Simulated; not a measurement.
# C4Ag4S4N4, r2SCAN: a self-consistent calculation at fixed positions

Program: an electronic-structure code (development build), plane waves with its own PAW datasets. The cell is strained, with displaced atoms. It was generated, and needn't be a real material.

## Input

Lengths are in Å, energies in eV and positions fractional. Keys for the starting density, mixing and convergence are left out.

```yaml
crystal:
  lattice:
    - [4.478054, 4.100912, 0.015003]
    - [4.405954, -4.021747, -0.048015]
    - [0.540404, -0.05996, -8.164508]
  atoms:
    - { symbol: C, position: [0.564358, 0.184049, 0.912183] }
    - { symbol: C, position: [0.304719, 0.940624, 0.585842] }
    - { symbol: C, position: [0.446866, 0.809822, 0.080788] }
    - { symbol: C, position: [0.693371, 0.067528, 0.412197] }
    - { symbol: Ag, position: [0.755733, 0.538363, 0.592155] }
    - { symbol: Ag, position: [0.961165, 0.753164, 0.899334] }
    - { symbol: Ag, position: [0.249749, 0.462647, 0.402242] }
    - { symbol: Ag, position: [0.031365, 0.246839, 0.101401] }
    - { symbol: S, position: [0.725412, 0.298197, 0.302252] }
    - { symbol: S, position: [0.200574, 0.77172, 0.205923] }
    - { symbol: S, position: [0.280298, 0.703401, 0.704898] }
    - { symbol: S, position: [0.795073, 0.230048, 0.793976] }
    - { symbol: "N", position: [0.377607, 0.240661, 0.948954] }
    - { symbol: "N", position: [0.266497, 0.13469, 0.552171] }
    - { symbol: "N", position: [0.635464, 0.768274, 0.047548] }
    - { symbol: "N", position: [0.732806, 0.864026, 0.455888] }
kpoints:
  mp_grid: { grid: [3, 3, 3], shift: [0.5, 0.0, 0.0] }
magnetization:
  spin_polarized: false
scf:
  occupations: { method: fermi_dirac }
  lower_state_search: "off"
hamiltonian:
  pseudopotentials: { kind: paw }
  xc: r2scan
basis:
  ecutwfc: 500
```

## Result

- Free energy: -36578.7153 eV per cell, -2286.1697 eV per atom (its zero depends on the PAW datasets)
- Energy extrapolated to zero smearing: -36578.7153 eV per cell
- Valence electrons: 136
- k-points at the start of the run: 14
- Spin: not polarised

Electrons near each atom are the smooth valence density's integral over a sphere (radii in Å: C 1.06, Ag 1.40, S 1.32, N 1.02). The spheres may overlap, only waves up to 11 Å⁻¹ are summed, and the values aren't ionic charges.

| Atom | Electrons |
|---|---|
| C 1 | 4.70 |
| C 2 | 4.75 |
| C 3 | 4.62 |
| C 4 | 4.59 |
| Ag 5 | 18.00 |
| Ag 6 | 17.93 |
| Ag 7 | 17.98 |
| Ag 8 | 17.89 |
| S 9 | 5.73 |
| S 10 | 5.45 |
| S 11 | 5.61 |
| S 12 | 5.60 |
| N 13 | 5.24 |
| N 14 | 5.29 |
| N 15 | 5.29 |
| N 16 | 5.14 |

Long-wave Fourier components of the smooth valence density, as the integral over the cell of the density times exp(-iG·r), in electrons:

| h k l | d, Å | Re | Im |
|---|---|---|---|
| 0 0 1 | 8.162 | -1.05 | -0.05 |
| 1 0 0 | 6.044 | 18.9 | 1.29 |
| 0 1 0 | 5.932 | -18.1 | 0.00 |
| 1 0 1 | 4.943 | 2.17 | 0.17 |
| 0 1 1 | 4.937 | 3.03 | 0.83 |
| 1 0 -1 | 4.776 | 33.2 | 0.79 |
| 0 1 -1 | 4.670 | 35.8 | -0.42 |
| 1 1 0 | 4.431 | -11.1 | 0.32 |
| 0 0 2 | 4.081 | 25.8 | 0.59 |
| 1 -1 0 | 4.061 | 3.30 | 0.04 |
| 1 1 1 | 4.013 | 0.31 | -0.09 |
| 1 1 -1 | 3.784 | 2.05 | 1.17 |
| 1 -1 -1 | 3.659 | -33.6 | 0.58 |
| 1 -1 1 | 3.613 | 34.0 | 0.72 |

This state isn't known to be the ground state.
